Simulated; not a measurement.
# Ru2Sn8Mg2, LDA: a self-consistent calculation at fixed positions

Program: an electronic-structure code (development build), plane waves with its own PAW datasets. The cell matches entry 1534610 of the Crystallography Open Database, at 0.995 times its volume per atom.

## Input

Lengths are in Å, energies in eV and positions fractional. Keys for the starting density, mixing and convergence are left out.

```yaml
crystal:
  lattice:
    - [-3.36772902, 3.36772902, 5.58093643]
    - [3.36772902, -3.36772902, 5.58093643]
    - [3.36772902, 3.36772902, -5.58093643]
  atoms:
    - { symbol: Ru, position: [0.25, 0.25, 0.0] }
    - { symbol: Ru, position: [0.75, 0.75, 0.0] }
    - { symbol: Sn, position: [0.70555, 0.51527, 0.5] }
    - { symbol: Sn, position: [0.51527, 0.01527, 0.80972] }
    - { symbol: Sn, position: [0.01527, 0.20555, 0.5] }
    - { symbol: Sn, position: [0.20555, 0.70555, 0.19028] }
    - { symbol: Sn, position: [0.79445, 0.29445, 0.80972] }
    - { symbol: Sn, position: [0.98473, 0.79445, 0.5] }
    - { symbol: Sn, position: [0.48473, 0.98473, 0.19028] }
    - { symbol: Sn, position: [0.29445, 0.48473, 0.5] }
    - { symbol: Mg, position: [0.0, 0.0, 0.0] }
    - { symbol: Mg, position: [0.5, 0.5, 0.0] }
kpoints:
  mp_grid: { grid: [3, 3, 4], shift: [0.0, 0.0, 0.0] }
magnetization:
  spin_polarized: true
scf:
  occupations: { method: tetrahedron }
hamiltonian:
  pseudopotentials: { kind: paw }
  xc: lda
basis:
  ecutwfc: 420
```

## Result

- Free energy: -62359.0546 eV per cell, -5196.5879 eV per atom (its zero depends on the PAW datasets)
- Valence electrons: 164
- k-points at the start of the run: 14
- Spin: collinear, with every site's spin moment under 0.01 μB

Electrons near each atom are the smooth valence density's integral over a sphere (radii in Å: Ru 1.40, Sn 1.40, Mg 1.40). The spheres may overlap, only waves up to 11 Å⁻¹ are summed, and the values aren't ionic charges.

| Atom | Electrons |
|---|---|
| Ru 1 | 15.18 |
| Ru 2 | 15.18 |
| Sn 3 | 12.35 |
| Sn 4 | 12.35 |
| Sn 5 | 12.35 |
| Sn 6 | 12.35 |
| Sn 7 | 12.35 |
| Sn 8 | 12.35 |
| Sn 9 | 12.35 |
| Sn 10 | 12.35 |
| Mg 11 | 9.09 |
| Mg 12 | 9.09 |

Long-wave Fourier components of the smooth valence density, as the integral over the cell of the density times exp(-iG·r), in electrons:

| h k l | d, Å | Re | Im |
|---|---|---|---|
| 1 1 -1 | 5.581 | -27.0 | 0.00 |
| 0 0 1 | 4.763 | 15.0 | 0.00 |
| 1 -1 0 | 4.763 | 15.0 | 0.00 |
| 1 1 0 | 3.623 | -2.88 | 0.00 |
| 1 1 -2 | 3.623 | -2.89 | 0.00 |
| 0 2 -1 | 3.623 | -2.89 | 0.00 |
| 2 0 -1 | 3.623 | -2.89 | 0.00 |
| 1 -1 1 | 3.368 | 10.2 | 0.00 |
| 1 -1 -1 | 3.368 | 10.2 | 0.00 |
| 0 1 1 | 2.908 | 31.3 | 0.00 |
| 0 1 -2 | 2.908 | -31.3 | 0.00 |
| 1 0 1 | 2.908 | -31.3 | 0.00 |
| 1 0 -2 | 2.908 | 31.3 | 0.00 |
| 1 -2 0 | 2.908 | -31.3 | 0.00 |

This state isn't known to be the ground state.
